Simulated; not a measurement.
# Mg2Na2As2, PBE: a self-consistent calculation at fixed positions

Program: an electronic-structure code (development build), plane waves with its own PAW datasets. The cell is a known structure type with other elements put in, at an estimated volume. It was generated, and needn't be a real material.

## Input

Lengths are in Å, energies in eV and positions fractional. Keys for the starting density, mixing and convergence are left out.

```yaml
crystal:
  lattice:
    - [4.422202, 0.0, 0.0]
    - [0.0, 4.422202, 0.0]
    - [0.0, 0.0, 7.261041]
  atoms:
    - { symbol: Mg, position: [0.0, 0.0, 0.0] }
    - { symbol: Mg, position: [0.5, 0.5, 0.0] }
    - { symbol: Na, position: [0.5, 0.0, 0.63839] }
    - { symbol: Na, position: [0.0, 0.5, 0.36161] }
    - { symbol: As, position: [0.5, 0.0, 0.22429] }
    - { symbol: As, position: [0.0, 0.5, 0.77571] }
kpoints:
  mp_grid: { grid: [4, 4, 3], shift: [0.5, 0.5, 0.0] }
magnetization:
  spin_polarized: false
scf:
  occupations: { method: cold, width: 0.0161 }
  lower_state_search: "off"
hamiltonian:
  pseudopotentials: { kind: paw }
  xc: pbe
basis:
  ecutwfc: 420
```

## Result

- Free energy: -16536.6026 eV per cell, -2756.1004 eV per atom (its zero depends on the PAW datasets)
- Energy extrapolated to zero smearing: -16536.6026 eV per cell
- Valence electrons: 68
- k-points at the start of the run: 6
- Spin: not polarised

Electrons near each atom are the smooth valence density's integral over a sphere (radii in Å: Mg 1.40, Na 1.40, As 1.40). The spheres may overlap, only waves up to 11 Å⁻¹ are summed, and the values aren't ionic charges.

| Atom | Electrons |
|---|---|
| Mg 1 | 8.98 |
| Mg 2 | 8.98 |
| Na 3 | 8.22 |
| Na 4 | 8.22 |
| As 5 | 14.07 |
| As 6 | 14.07 |

Long-wave Fourier components of the smooth valence density, as its integral over the cell times exp(-iG·r), in electrons:

| h k l | d, Å | Re | Im |
|---|---|---|---|
| 0 0 1 | 7.261 | 12.1 | 0.00 |
| 0 1 1 | 3.777 | 0.00 | -11.9 |
| 0 1 -1 | 3.777 | 0.00 | 11.9 |
| 1 0 1 | 3.777 | 0.00 | 11.9 |
| 1 0 -1 | 3.777 | 0.00 | -11.9 |
| 0 0 2 | 3.631 | -8.63 | 0.00 |
| 1 1 0 | 3.127 | -19.8 | 0.00 |
| 1 -1 0 | 3.127 | -19.8 | 0.00 |
| 1 1 1 | 2.872 | 19.1 | 0.00 |
| 1 1 -1 | 2.872 | 19.1 | 0.00 |
| 1 -1 1 | 2.872 | 19.1 | 0.00 |
| 1 -1 -1 | 2.872 | 19.1 | 0.00 |
| 0 1 2 | 2.806 | 0.00 | -18.9 |
| 0 1 -2 | 2.806 | 0.00 | 18.9 |

This state isn't known to be the ground state.
